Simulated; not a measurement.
# Sr2GaTaO6, a composed functional: a self-consistent calculation at fixed positions

Program: an electronic-structure code (development build), plane waves with its own PAW datasets. The cell is strained, with displaced atoms. It was generated, and needn't be a real material.

## Input

Lengths are in Å, energies in eV and positions fractional. Keys for the starting density, mixing and convergence are left out.

```yaml
crystal:
  lattice:
    - [0.008293, 5.662172, 0.00541]
    - [5.789777, 0.008293, 0.014562]
    - [2.888725, 2.831402, -4.102933]
  atoms:
    - { symbol: Sr, position: [0.71048, 0.212347, 0.542895] }
    - { symbol: Sr, position: [0.254013, 0.734744, 0.535988] }
    - { symbol: Ga, position: [0.028648, 0.016176, 0.987814] }
    - { symbol: Ta, position: [0.483804, 0.485814, 0.031204] }
    - { symbol: O, position: [0.260009, 0.244711, 0.468351] }
    - { symbol: O, position: [0.712612, 0.783176, 0.515025] }
    - { symbol: O, position: [0.199874, 0.231831, 0.015187] }
    - { symbol: O, position: [0.285841, 0.779833, 0.94394] }
    - { symbol: O, position: [0.794552, 0.732225, 0.005106] }
    - { symbol: O, position: [0.740111, 0.238162, 0.013014] }
kpoints:
  mp_grid: { grid: [4, 4, 5], shift: [0.5, 0.0, 0.5] }
magnetization:
  spin_polarized: false
scf:
  occupations: { method: fermi_dirac, width: 0.0108 }
  lower_state_search: "off"
hamiltonian:
  pseudopotentials: { kind: paw }
  xc:
    exchange: { pbe: { weight: 1.0, kappa: 0.961, mu: 0.1937 } }
    correlation: pbe
basis:
  ecutwfc: 420
```

## Result

- Free energy: -24137.7473 eV per cell, -2413.7747 eV per atom (its zero depends on the PAW datasets)
- Energy extrapolated to zero smearing: -24137.7473 eV per cell
- Valence electrons: 82
- k-points at the start of the run: 40
- Spin: not polarised

Electrons near each atom are the smooth valence density's integral over a sphere (radii in Å: Sr 1.40, Ga 1.40, Ta 1.40, O 0.95). The spheres may overlap, only waves up to 11 Å⁻¹ are summed, and the values aren't ionic charges.

| Atom | Electrons |
|---|---|
| Sr 1 | 8.04 |
| Sr 2 | 8.04 |
| Ga 3 | 13.05 |
| Ta 4 | 11.70 |
| O 5 | 5.81 |
| O 6 | 5.66 |
| O 7 | 5.78 |
| O 8 | 5.73 |
| O 9 | 5.64 |
| O 10 | 5.68 |

Long-wave Fourier components of the smooth valence density, as its integral over the cell times exp(-iG·r), in electrons:

| h k l | d, Å | Re | Im |
|---|---|---|---|
| 0 1 0 | 4.746 | 5.17 | -1.82 |
| 0 1 1 | 4.723 | -3.36 | 0.66 |
| 1 0 0 | 4.668 | -0.49 | -2.85 |
| 1 0 1 | 4.660 | 6.76 | -0.63 |
| 0 0 1 | 4.113 | 16.7 | 2.41 |
| 1 1 1 | 4.054 | 17.0 | -2.69 |
| 1 -1 0 | 4.042 | 15.7 | 1.03 |
| 0 2 1 | 2.895 | 14.2 | -3.13 |
| 1 1 0 | 2.894 | 14.0 | -1.16 |
| 1 -1 1 | 2.886 | 14.5 | -8.10 |
| 1 1 2 | 2.880 | 14.8 | -4.04 |
| 1 -1 -1 | 2.880 | 15.1 | 1.74 |
| 2 0 1 | 2.831 | 15.0 | -0.26 |
| 0 1 -1 | 2.483 | 5.64 | -3.67 |

This state isn't known to be the ground state.
